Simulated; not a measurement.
# Eu5Ag4F, r2SCAN: a self-consistent calculation at fixed positions

Program: an electronic-structure code (development build), plane waves with its own PAW datasets. The cell is a crystal's, with a point defect. It was generated, and needn't be a real material.

## Input

Lengths are in Å, energies in eV and positions fractional. Keys for the starting density, mixing and convergence are left out.

```yaml
crystal:
  lattice:
    - [8.287054, 0.022681, 0.012444]
    - [0.022681, 8.258884, 0.04686]
    - [0.00664, 0.025006, 4.413938]
  atoms:
    - { symbol: Eu, position: [0.173351, 0.679116, 0.480965] }
    - { symbol: Eu, position: [0.345131, 0.199396, 0.540201] }
    - { symbol: Eu, position: [0.81389, 0.344304, 0.531186] }
    - { symbol: Eu, position: [0.659592, 0.851482, 0.480173] }
    - { symbol: Ag, position: [0.375244, 0.862189, 0.007676] }
    - { symbol: Ag, position: [0.127457, 0.373135, 0.012213] }
    - { symbol: Ag, position: [0.636694, 0.117998, 0.046688] }
    - { symbol: Ag, position: [0.880819, 0.623849, 0.962762] }
    - { symbol: F, position: [0.996934, 0.005199, 0.000718] }
    - { symbol: Eu, position: [0.488265, 0.503524, 0.991624] }
kpoints:
  mp_grid: { grid: [2, 2, 4], shift: [0.5, 0.0, 0.0] }
magnetization:
  spin_polarized: false
scf:
  occupations: { method: fermi_dirac, width: 0.0438 }
  lower_state_search: standard
hamiltonian:
  pseudopotentials: { kind: paw }
  xc: r2scan
total_charge: -2
basis:
  ecutwfc: 500
```

## Result

- Free energy: -75068.7705 eV per cell, -7506.8770 eV per atom (its zero depends on the PAW datasets)
- Energy extrapolated to zero smearing: -75068.6665 eV per cell
- Valence electrons: 170
- k-points at the start of the run: 8
- Spin: not polarised

Electrons near each atom are the smooth valence density's integral over a sphere (radii in Å: Eu 1.40, Ag 1.40, F 0.96). The spheres may overlap, only waves up to 11 Å⁻¹ are summed, and the values aren't ionic charges.

| Atom | Electrons |
|---|---|
| Eu 1 | 14.74 |
| Eu 2 | 14.74 |
| Eu 3 | 14.74 |
| Eu 4 | 14.75 |
| Ag 5 | 18.15 |
| Ag 6 | 18.14 |
| Ag 7 | 18.16 |
| Ag 8 | 18.12 |
| F 9 | 6.62 |
| Eu 10 | 14.80 |

Long-wave Fourier components of the smooth valence density, as its integral over the cell times exp(-iG·r), in electrons:

| h k l | d, Å | Re | Im |
|---|---|---|---|
| 1 0 0 | 8.287 | -11.3 | 0.01 |
| 0 1 0 | 8.258 | -10.4 | 0.28 |
| 1 1 0 | 5.866 | -22.7 | 5.61 |
| 1 -1 0 | 5.834 | -27.5 | 3.90 |
| 0 0 1 | 4.414 | 30.9 | 0.31 |
| 2 0 0 | 4.144 | -8.07 | 1.20 |
| 0 2 0 | 4.129 | -8.18 | 5.09 |
| 0 1 1 | 3.911 | -3.36 | -4.81 |
| 1 0 1 | 3.900 | -1.43 | 1.81 |
| 1 0 -1 | 3.891 | -1.27 | -5.72 |
| 0 1 -1 | 3.874 | -6.25 | 8.30 |
| 2 1 0 | 3.712 | -11.7 | -2.83 |
| 1 2 0 | 3.704 | 6.87 | 6.17 |
| 2 -1 0 | 3.695 | 4.05 | -9.52 |

This state isn't known to be the ground state.
